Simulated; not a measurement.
# OsB2, PBE: a self-consistent calculation at fixed positions

Program: an electronic-structure code (development build), plane waves with its own PAW datasets. The cell is a known structure type with other elements put in, at an estimated volume. It was generated, and needn't be a real material.

## Input

Lengths are in Å, energies in eV and positions fractional. Keys for the starting density, mixing and convergence are left out.

```yaml
crystal:
  lattice:
    - [2.9956, 0.0, 0.0]
    - [-1.4978, 2.594268, 0.0]
    - [0.0, 0.0, 3.025487]
  atoms:
    - { symbol: Os, position: [0.0, 0.0, 0.0] }
    - { symbol: B, position: [0.33333, 0.66667, 0.5] }
    - { symbol: B, position: [0.66666, 0.33333, 0.5] }
kpoints:
  mp_grid: { grid: [7, 7, 6], shift: [0.0, 0.0, 0.0] }
magnetization:
  spin_polarized: false
scf:
  occupations: { method: gaussian, width: 0.0699 }
  lower_state_search: "off"
hamiltonian:
  pseudopotentials: { kind: paw }
  xc: pbe
basis:
  ecutwfc: 420
```

## Result

- Free energy: -11694.1773 eV per cell, -3898.0591 eV per atom (its zero depends on the PAW datasets)
- Energy extrapolated to zero smearing: -11694.1724 eV per cell
- Valence electrons: 22
- k-points at the start of the run: 32
- Spin: not polarised

Electrons near each atom are the smooth valence density's integral over a sphere (radii in Å: Os 1.40, B 1.15). The spheres may overlap, only waves up to 11 Å⁻¹ are summed, and the values aren't ionic charges.

| Atom | Electrons |
|---|---|
| Os 1 | 15.53 |
| B 2 | 3.75 |
| B 3 | 3.75 |

Long-wave Fourier components of the smooth valence density, as the integral over the cell of the density times exp(-iG·r), in electrons:

| h k l | d, Å | Re | Im |
|---|---|---|---|
| 0 0 1 | 3.026 | 6.33 | 0.00 |
| 1 0 0 | 2.594 | 6.63 | 0.00 |
| 0 1 0 | 2.594 | 6.63 | 0.00 |
| 1 -1 0 | 2.594 | 6.63 | 0.00 |
| 0 1 1 | 1.969 | 5.48 | 0.00 |
| 0 1 -1 | 1.969 | 5.48 | 0.00 |
| 1 0 1 | 1.969 | 5.48 | 0.00 |
| 1 0 -1 | 1.969 | 5.48 | 0.00 |
| 1 -1 1 | 1.969 | 5.48 | 0.00 |
| 1 -1 -1 | 1.969 | 5.48 | 0.00 |
| 0 0 2 | 1.513 | 2.92 | 0.00 |
| 1 1 0 | 1.498 | 2.68 | 0.00 |
| 1 -2 0 | 1.498 | 2.68 | 0.00 |
| 2 -1 0 | 1.498 | 2.68 | 0.00 |

This state isn't known to be the ground state.
